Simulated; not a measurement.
# PdO2, a composed functional: a self-consistent calculation at fixed positions

Program: an electronic-structure code (development build), plane waves with its own PAW datasets. The system is an isolated atom, molecule or cluster in a periodic box.

## Input

Lengths are in Å, energies in eV and positions fractional. Keys for the starting density, mixing and convergence are left out.

```yaml
crystal:
  lattice:
    - [11.884611, 0.0, 0.0]
    - [0.0, 12.320208, 0.0]
    - [0.0, 0.0, 13.807618]
  atoms:
    - { symbol: Pd, position: [0.500635401, 0.499406968, 0.500628649] }
    - { symbol: O, position: [0.450153542, 0.434237775, 0.612539999] }
    - { symbol: O, position: [0.549846458, 0.565762225, 0.387460001] }
kpoints:
  mp_grid: { grid: [1, 1, 1], shift: [0, 0, 0] }
magnetization:
  spin_polarized: false
scf:
  occupations: { method: fermi_dirac }
hamiltonian:
  pseudopotentials: { kind: paw }
  xc:
    exchange: pbe
    correlation: pbe
    exx: { coeff: 0.314, omega: 0.18 }
basis:
  ecutwfc: 420
```

## Result

- Free energy: -8099.8816 eV per cell, -2699.9605 eV per atom (its zero depends on the PAW datasets)
- Valence electrons: 30
- k-points at the start of the run: 1
- Spin: not polarised

Electrons near each atom are the smooth valence density's integral over a sphere (radii in Å: Pd 1.40, O 0.95). The spheres may overlap, only waves up to 11 Å⁻¹ are summed, and the values aren't ionic charges.

| Atom | Electrons |
|---|---|
| Pd 1 | 17.44 |
| O 2 | 5.38 |
| O 3 | 5.37 |

Long-wave Fourier components of the smooth valence density, as its integral over the cell times exp(-iG·r), in electrons:

| h k l | d, Å | Re | Im |
|---|---|---|---|
| 0 0 1 | 13.808 | -26.4 | 0.07 |
| 0 1 0 | 12.320 | -28.2 | -0.06 |
| 1 0 0 | 11.885 | -28.6 | 0.07 |
| 0 1 1 | 9.193 | 28.1 | 0.00 |
| 0 1 -1 | 9.193 | 21.9 | 0.12 |
| 1 0 1 | 9.008 | 27.6 | -0.13 |
| 1 0 -1 | 9.008 | 22.9 | 0.00 |
| 1 1 0 | 8.553 | 25.4 | -0.01 |
| 1 -1 0 | 8.553 | 28.4 | -0.13 |
| 1 1 1 | 7.271 | -27.8 | 0.07 |
| 1 1 -1 | 7.271 | -17.8 | -0.06 |
| 1 -1 1 | 7.271 | -24.2 | 0.19 |
| 1 -1 -1 | 7.271 | -25.7 | 0.06 |
| 0 0 2 | 6.904 | 17.8 | -0.12 |

A later search on this cell and these settings reached a state 46 meV per atom lower, so the state above isn't the ground state.
